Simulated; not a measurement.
# BaHSnGa, PBE: a self-consistent calculation at fixed positions

Program: an electronic-structure code (development build), plane waves with its own PAW datasets. The cell is a crystal's, with a point defect. It was generated, and needn't be a real material.

## Input

Lengths are in Å, energies in eV and positions fractional. Keys for the starting density, mixing and convergence are left out.

```yaml
crystal:
  lattice:
    - [4.566193, 0.01744, 0.054788]
    - [-2.267993, 3.974463, 0.026089]
    - [0.064744, 0.072979, 5.438709]
  atoms:
    - { symbol: Ba, position: [0.698255, 0.354582, 0.573034] }
    - { symbol: H, position: [0.67128, 0.323024, 0.909525] }
    - { symbol: Sn, position: [0.353511, 0.664544, 0.474322] }
    - { symbol: Ga, position: [0.978907, 0.992213, 0.983459] }
kpoints:
  mp_grid: { grid: [5, 5, 4], shift: [0.0, 0.0, 0.0] }
magnetization:
  spin_polarized: false
scf:
  occupations: { method: tetrahedron }
  lower_state_search: "off"
hamiltonian:
  pseudopotentials: { kind: paw }
  xc: pbe
basis:
  ecutwfc: 420
```

## Result

- Free energy: -15767.5944 eV per cell, -3941.8986 eV per atom (its zero depends on the PAW datasets)
- Valence electrons: 38
- k-points at the start of the run: 51
- Spin: not polarised

Electrons near each atom are the smooth valence density's integral over a sphere (radii in Å: Ba 1.40, H 0.66, Sn 1.40, Ga 1.40). The spheres may overlap, only waves up to 11 Å⁻¹ are summed, and the values aren't ionic charges.

| Atom | Electrons |
|---|---|
| Ba 1 | 7.82 |
| H 2 | 0.68 |
| Sn 3 | 12.50 |
| Ga 4 | 11.51 |

Long-wave Fourier components of the smooth valence density, as the integral over the cell of the density times exp(-iG·r), in electrons:

| h k l | d, Å | Re | Im |
|---|---|---|---|
| 0 0 1 | 5.436 | -5.60 | 2.92 |
| 0 1 0 | 3.982 | 1.58 | 4.18 |
| 1 0 0 | 3.973 | 2.07 | -0.92 |
| 1 -1 0 | 3.949 | 3.13 | 5.09 |
| 1 0 1 | 3.261 | 12.0 | 6.37 |
| 0 1 1 | 3.254 | 18.4 | -4.26 |
| 1 -1 1 | 3.206 | 16.8 | -4.49 |
| 1 -1 -1 | 3.184 | 10.9 | -5.06 |
| 0 1 -1 | 3.172 | 12.5 | -5.15 |
| 1 0 -1 | 3.157 | 18.0 | 4.26 |
| 0 0 2 | 2.718 | 17.4 | 2.51 |
| 1 1 0 | 2.302 | 16.0 | 0.14 |
| 1 -2 0 | 2.288 | 16.1 | -0.66 |
| 2 -1 0 | 2.283 | 15.6 | -0.49 |

This state isn't known to be the ground state.
